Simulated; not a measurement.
# PbTiO3, PBE: a self-consistent calculation at fixed positions

Program: an electronic-structure code (development build), plane waves with its own PAW datasets. The cell is strained, with displaced atoms. It was generated, and needn't be a real material.

## Input

Lengths are in Å, energies in eV and positions fractional. Keys for the starting density, mixing and convergence are left out.

```yaml
crystal:
  lattice:
    - [3.906362, -0.041664, -0.013303]
    - [-0.043862, 4.199632, 0.013933]
    - [-0.012887, 0.012821, 3.779492]
  atoms:
    - { symbol: Pb, position: [0.988697, 0.955255, 0.98176] }
    - { symbol: Ti, position: [0.464655, 0.506599, 0.453023] }
    - { symbol: O, position: [0.519433, 0.505404, 0.977044] }
    - { symbol: O, position: [0.504036, 0.967954, 0.511494] }
    - { symbol: O, position: [0.961366, 0.469077, 0.5395] }
kpoints:
  mp_grid: { grid: [5, 4, 5], shift: [0.5, 0.5, 0.0] }
magnetization:
  spin_polarized: false
scf:
  occupations: { method: fermi_dirac }
  lower_state_search: "off"
hamiltonian:
  pseudopotentials: { kind: paw }
  xc: pbe
basis:
  ecutwfc: 420
```

## Result

- Free energy: -16111.7512 eV per cell, -3222.3502 eV per atom (its zero depends on the PAW datasets)
- Energy extrapolated to zero smearing: -16111.7512 eV per cell
- Valence electrons: 44
- k-points at the start of the run: 50
- Spin: not polarised

Electrons near each atom are the smooth valence density's integral over a sphere (radii in Å: Pb 1.40, Ti 1.40, O 0.95). The spheres may overlap, only waves up to 11 Å⁻¹ are summed, and the values aren't ionic charges.

| Atom | Electrons |
|---|---|
| Pb 1 | 11.81 |
| Ti 2 | 11.95 |
| O 3 | 5.75 |
| O 4 | 5.64 |
| O 5 | 5.68 |

Long-wave Fourier components of the smooth valence density, as the integral over the cell of the density times exp(-iG·r), in electrons:

| h k l | d, Å | Re | Im |
|---|---|---|---|
| 0 1 0 | 4.199 | -4.75 | 3.29 |
| 1 0 0 | 3.906 | -4.27 | 0.76 |
| 0 0 1 | 3.779 | -3.93 | 0.90 |
| 1 -1 0 | 2.890 | 9.42 | 0.74 |
| 1 1 0 | 2.830 | 9.42 | 0.33 |
| 0 1 1 | 2.818 | 8.78 | 3.11 |
| 0 1 -1 | 2.800 | 8.73 | 0.31 |
| 1 0 -1 | 2.725 | 9.71 | -1.48 |
| 1 0 1 | 2.707 | 8.06 | 3.99 |
| 1 -1 -1 | 2.307 | 10.0 | -1.88 |
| 1 -1 1 | 2.285 | 11.1 | -5.09 |
| 1 1 -1 | 2.266 | 9.19 | 3.98 |
| 1 1 1 | 2.265 | 10.3 | 0.80 |
| 0 2 0 | 2.099 | 18.3 | 4.34 |

This state isn't known to be the ground state.
